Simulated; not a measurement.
# YHg, PBE: a self-consistent calculation at fixed positions

Program: an electronic-structure code (development build), plane waves with its own PAW datasets. The cell is a known structure type with other elements put in, then strained and with its atoms displaced. It was generated, and needn't be a real material.

## Input

Lengths are in Å, energies in eV and positions fractional. Keys for the starting density, mixing and convergence are left out.

```yaml
crystal:
  lattice:
    - [3.734537, -0.023233, 0.012067]
    - [-0.023233, 3.715574, -0.005836]
    - [0.012067, -0.005836, 3.73216]
  atoms:
    - { symbol: "Y", position: [0.035365, 0.001689, 0.008462] }
    - { symbol: Hg, position: [0.533485, 0.5054, 0.501158] }
kpoints:
  mp_grid: { grid: [5, 5, 5], shift: [0.0, 0.5, 0.5] }
magnetization:
  spin_polarized: false
scf:
  occupations: { method: fermi_dirac }
  lower_state_search: "off"
hamiltonian:
  pseudopotentials: { kind: paw }
  xc: pbe
basis:
  ecutwfc: 420
```

## Result

- Free energy: -17663.2188 eV per cell, -8831.6094 eV per atom (its zero depends on the PAW datasets)
- Energy extrapolated to zero smearing: -17663.1896 eV per cell
- Valence electrons: 31
- k-points at the start of the run: 63
- Spin: not polarised

Electrons near each atom are the smooth valence density's integral over a sphere (radii in Å: Y 1.40, Hg 1.40). The spheres may overlap, only waves up to 11 Å⁻¹ are summed, and the values aren't ionic charges.

| Atom | Electrons |
|---|---|
| Y 1 | 8.79 |
| Hg 2 | 18.68 |

Long-wave Fourier components of the smooth valence density, as its integral over the cell times exp(-iG·r), in electrons:

| h k l | d, Å | Re | Im |
|---|---|---|---|
| 1 0 0 | 3.734 | -8.00 | 1.63 |
| 0 0 1 | 3.732 | -8.16 | -0.24 |
| 0 1 0 | 3.715 | -8.13 | 0.43 |
| 1 -1 0 | 2.650 | 15.3 | -2.88 |
| 1 0 1 | 2.648 | 15.1 | -3.60 |
| 0 1 -1 | 2.637 | 15.5 | -0.11 |
| 1 0 -1 | 2.631 | 15.1 | -2.96 |
| 0 1 1 | 2.629 | 15.4 | -0.73 |
| 1 1 0 | 2.618 | 14.9 | -3.66 |
| 1 -1 1 | 2.168 | -5.24 | 0.69 |
| 1 -1 -1 | 2.154 | -5.14 | 0.92 |
| 1 1 1 | 2.145 | -5.06 | 1.18 |
| 1 1 -1 | 2.141 | -5.00 | 1.40 |
| 2 0 0 | 1.867 | 8.49 | -3.86 |

This state isn't known to be the ground state.
